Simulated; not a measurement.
# Ho2S4Na2, PBE: a self-consistent calculation at fixed positions

Program: an electronic-structure code (development build), plane waves with its own PAW datasets. The cell is strained, with displaced atoms. It was generated, and needn't be a real material.

## Input

Lengths are in Å, energies in eV and positions fractional. Keys for the starting density, mixing and convergence are left out.

```yaml
crystal:
  lattice:
    - [6.058633, 3.442302, 0.284292]
    - [-2.010994, 3.427492, 0.048758]
    - [0.192649, -2.079621, 6.484456]
  atoms:
    - { symbol: Ho, position: [0.036893, 0.063558, 0.04559] }
    - { symbol: Ho, position: [0.516412, 0.472596, 0.99478] }
    - { symbol: S, position: [0.149239, 0.353751, 0.787042] }
    - { symbol: S, position: [0.619732, 0.888432, 0.753589] }
    - { symbol: S, position: [0.385455, 0.092027, 0.221854] }
    - { symbol: S, position: [0.880563, 0.638515, 0.244001] }
    - { symbol: Na, position: [0.240731, 0.746155, 0.538295] }
    - { symbol: Na, position: [0.758402, 0.237602, 0.532262] }
kpoints:
  mp_grid: { grid: [3, 5, 3], shift: [0.5, 0.0, 0.0] }
magnetization:
  spin_polarized: false
scf:
  occupations: { method: fermi_dirac }
  lower_state_search: "off"
hamiltonian:
  pseudopotentials: { kind: paw }
  xc: pbe
basis:
  ecutwfc: 420
```

## Result

- Free energy: -29227.6429 eV per cell, -3653.4554 eV per atom (its zero depends on the PAW datasets)
- Energy extrapolated to zero smearing: -29226.9673 eV per cell
- Valence electrons: 84
- k-points at the start of the run: 23
- Spin: not polarised

Electrons near each atom are the smooth valence density's integral over a sphere (radii in Å: Ho 1.40, S 1.32, Na 1.40). The spheres may overlap, only waves up to 11 Å⁻¹ are summed, and the values aren't ionic charges.

| Atom | Electrons |
|---|---|
| Ho 1 | 18.99 |
| Ho 2 | 18.94 |
| S 3 | 5.40 |
| S 4 | 5.36 |
| S 5 | 5.39 |
| S 6 | 5.37 |
| Na 7 | 8.30 |
| Na 8 | 8.32 |

Long-wave Fourier components of the smooth valence density, as the integral over the cell of the density times exp(-iG·r), in electrons:

| h k l | d, Å | Re | Im |
|---|---|---|---|
| 1 0 0 | 6.942 | -0.34 | -2.92 |
| 0 0 1 | 6.538 | 22.9 | -1.08 |
| 1 0 -1 | 5.001 | -1.54 | 2.49 |
| 1 0 1 | 4.550 | -2.04 | -8.85 |
| 0 1 0 | 3.828 | 0.74 | -8.48 |
| 0 1 -1 | 3.774 | -1.38 | -4.83 |
| 2 0 0 | 3.471 | 13.6 | -9.61 |
| 1 -1 0 | 3.408 | 14.4 | -0.90 |
| 1 1 -1 | 3.340 | 13.5 | -8.19 |
| 1 1 0 | 3.300 | 27.2 | -6.62 |
| 1 -1 1 | 3.293 | 29.4 | -7.56 |
| 0 0 2 | 3.269 | 27.0 | -12.5 |
| 2 0 -1 | 3.193 | 29.0 | -1.60 |
| 1 0 -2 | 3.071 | 0.59 | 6.19 |

This state isn't known to be the ground state. Spin polarisation was switched off, and a magnetic state may lie much lower.
